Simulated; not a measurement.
# Pr4Lu4Se12, PBE: a self-consistent calculation at fixed positions

Program: an electronic-structure code (development build), plane waves with its own PAW datasets. The cell is disordered. It was generated, and needn't be a real material.

## Input

Lengths are in Å, energies in eV and positions fractional. Keys for the starting density, mixing and convergence are left out.

```yaml
crystal:
  lattice:
    - [8.999189, -0.645054, 0.775172]
    - [-1.94384, 8.209194, 0.017746]
    - [-0.416486, 0.256606, 7.975901]
  atoms:
    - { symbol: Pr, position: [0.792129, 0.081097, 0.420118] }
    - { symbol: Pr, position: [0.157188, 0.200461, 0.187329] }
    - { symbol: Pr, position: [0.883792, 0.926452, 0.912165] }
    - { symbol: Pr, position: [0.473763, 0.230398, 0.461849] }
    - { symbol: Lu, position: [0.123586, 0.258941, 0.642855] }
    - { symbol: Lu, position: [0.337729, 0.659535, 0.965632] }
    - { symbol: Lu, position: [0.94882, 0.529883, 0.95338] }
    - { symbol: Lu, position: [0.34017, 0.053288, 0.862027] }
    - { symbol: Se, position: [0.032246, 0.790077, 0.338762] }
    - { symbol: Se, position: [0.365778, 0.932125, 0.223816] }
    - { symbol: Se, position: [0.074373, 0.594087, 0.585501] }
    - { symbol: Se, position: [0.605604, 0.818379, 0.18128] }
    - { symbol: Se, position: [0.435057, 0.536094, 0.645818] }
    - { symbol: Se, position: [0.70266, 0.57433, 0.306924] }
    - { symbol: Se, position: [0.803974, 0.746317, 0.573123] }
    - { symbol: Se, position: [0.773596, 0.438879, 0.631823] }
    - { symbol: Se, position: [0.614572, 0.530738, 0.965586] }
    - { symbol: Se, position: [0.691945, 0.171079, 0.82553] }
    - { symbol: Se, position: [0.389642, 0.53551, 0.310173] }
    - { symbol: Se, position: [0.674073, 0.275414, 0.12836] }
kpoints:
  mp_grid: { grid: [2, 3, 3], shift: [0.0, 0.0, 0.0] }
magnetization:
  spin_polarized: false
scf:
  occupations: { method: methfessel_paxton, width: 0.0486 }
  lower_state_search: "off"
hamiltonian:
  pseudopotentials: { kind: paw }
  xc: pbe
basis:
  ecutwfc: 420
```

## Result

- Free energy: -152297.2867 eV per cell, -7614.8643 eV per atom (its zero depends on the PAW datasets)
- Energy extrapolated to zero smearing: -152297.2866 eV per cell
- Valence electrons: 344
- k-points at the start of the run: 10
- Spin: not polarised

Electrons near each atom are the smooth valence density's integral over a sphere (radii in Å: Pr 1.40, Lu 1.40, Se 1.40). The spheres may overlap, only waves up to 11 Å⁻¹ are summed, and the values aren't ionic charges.

| Atom | Electrons |
|---|---|
| Pr 1 | 10.39 |
| Pr 2 | 10.36 |
| Pr 3 | 10.35 |
| Pr 4 | 10.45 |
| Lu 5 | 22.71 |
| Lu 6 | 22.72 |
| Lu 7 | 22.68 |
| Lu 8 | 22.72 |
| Se 9 | 14.79 |
| Se 10 | 14.94 |
| Se 11 | 14.91 |
| Se 12 | 15.02 |
| Se 13 | 14.88 |
| Se 14 | 14.88 |
| Se 15 | 15.02 |
| Se 16 | 15.01 |
| Se 17 | 14.91 |
| Se 18 | 14.97 |
| Se 19 | 14.95 |
| Se 20 | 14.99 |

Long-wave Fourier components of the smooth valence density, as its integral over the cell times exp(-iG·r), in electrons:

| h k l | d, Å | Re | Im |
|---|---|---|---|
| 1 0 0 | 8.634 | -19.4 | 12.0 |
| 0 1 0 | 8.039 | -45.8 | 11.2 |
| 0 0 1 | 7.974 | 14.9 | 8.96 |
| 1 -1 0 | 7.029 | -1.68 | -20.6 |
| 1 0 1 | 6.000 | -19.7 | 21.5 |
| 0 1 1 | 5.831 | 41.3 | -5.12 |
| 1 0 -1 | 5.725 | -34.4 | -31.0 |
| 0 1 -1 | 5.506 | -21.4 | 24.8 |
| 1 -1 -1 | 5.304 | -38.5 | 7.86 |
| 1 -1 1 | 5.242 | -37.6 | -11.4 |
| 1 1 0 | 5.162 | -3.52 | -18.2 |
| 1 1 1 | 4.468 | 9.95 | -45.3 |
| 2 -1 0 | 4.392 | 22.3 | -12.7 |
| 2 0 0 | 4.317 | -19.2 | 14.8 |

This state isn't known to be the ground state.
